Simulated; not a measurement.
# PbTiO3, HSE06: a self-consistent calculation at fixed positions

Program: an electronic-structure code (development build), plane waves with its own PAW datasets. The cell is strained, with displaced atoms. It was generated, and needn't be a real material.

## Input

Lengths are in Å, energies in eV and positions fractional. Keys for the starting density, mixing and convergence are left out.

```yaml
crystal:
  lattice:
    - [3.906362, -0.041664, -0.013303]
    - [-0.043862, 4.199632, 0.013933]
    - [-0.012887, 0.012821, 3.779492]
  atoms:
    - { symbol: Pb, position: [0.988697, 0.955255, 0.98176] }
    - { symbol: Ti, position: [0.464655, 0.506599, 0.453023] }
    - { symbol: O, position: [0.519433, 0.505404, 0.977044] }
    - { symbol: O, position: [0.504036, 0.967954, 0.511494] }
    - { symbol: O, position: [0.961366, 0.469077, 0.5395] }
kpoints:
  mp_grid: { grid: [2, 2, 2], shift: [0, 0, 0] }
magnetization:
  spin_polarized: false
scf:
  occupations: { method: fermi_dirac }
hamiltonian:
  pseudopotentials: { kind: paw }
  xc: hse06
basis:
  ecutwfc: 420
```

## Result

The hybrid ran on the mesh above. Its free energy and density were then corrected to a 5×4×5 mesh, by adding the change that a PBE run showed between the two meshes.

- Free energy: -16114.1352 eV per cell, -3222.8270 eV per atom (its zero depends on the PAW datasets)
- Valence electrons: 44
- k-points at the start of the run: 8
- Spin: not polarised

Electrons near each atom are the smooth valence density's integral over a sphere (radii in Å: Pb 1.40, Ti 1.40, O 0.95). The spheres may overlap, only waves up to 11 Å⁻¹ are summed, and the values aren't ionic charges.

| Atom | Electrons |
|---|---|
| Pb 1 | 11.78 |
| Ti 2 | 11.86 |
| O 3 | 5.79 |
| O 4 | 5.68 |
| O 5 | 5.73 |

Long-wave Fourier components of the smooth valence density, as the integral over the cell of the density times exp(-iG·r), in electrons:

| h k l | d, Å | Re | Im |
|---|---|---|---|
| 0 1 0 | 4.199 | -4.71 | 3.29 |
| 1 0 0 | 3.906 | -4.23 | 0.79 |
| 0 0 1 | 3.779 | -3.89 | 0.93 |
| 1 -1 0 | 2.890 | 9.31 | 0.72 |
| 1 1 0 | 2.830 | 9.32 | 0.29 |
| 0 1 1 | 2.818 | 8.68 | 3.07 |
| 0 1 -1 | 2.800 | 8.64 | 0.34 |
| 1 0 -1 | 2.725 | 9.61 | -1.48 |
| 1 0 1 | 2.707 | 7.98 | 3.95 |
| 1 -1 -1 | 2.307 | 10.2 | -1.89 |
| 1 -1 1 | 2.285 | 11.2 | -5.07 |
| 1 1 -1 | 2.266 | 9.32 | 3.99 |
| 1 1 1 | 2.265 | 10.5 | 0.84 |
| 0 2 0 | 2.099 | 18.3 | 4.37 |

This state isn't known to be the ground state.
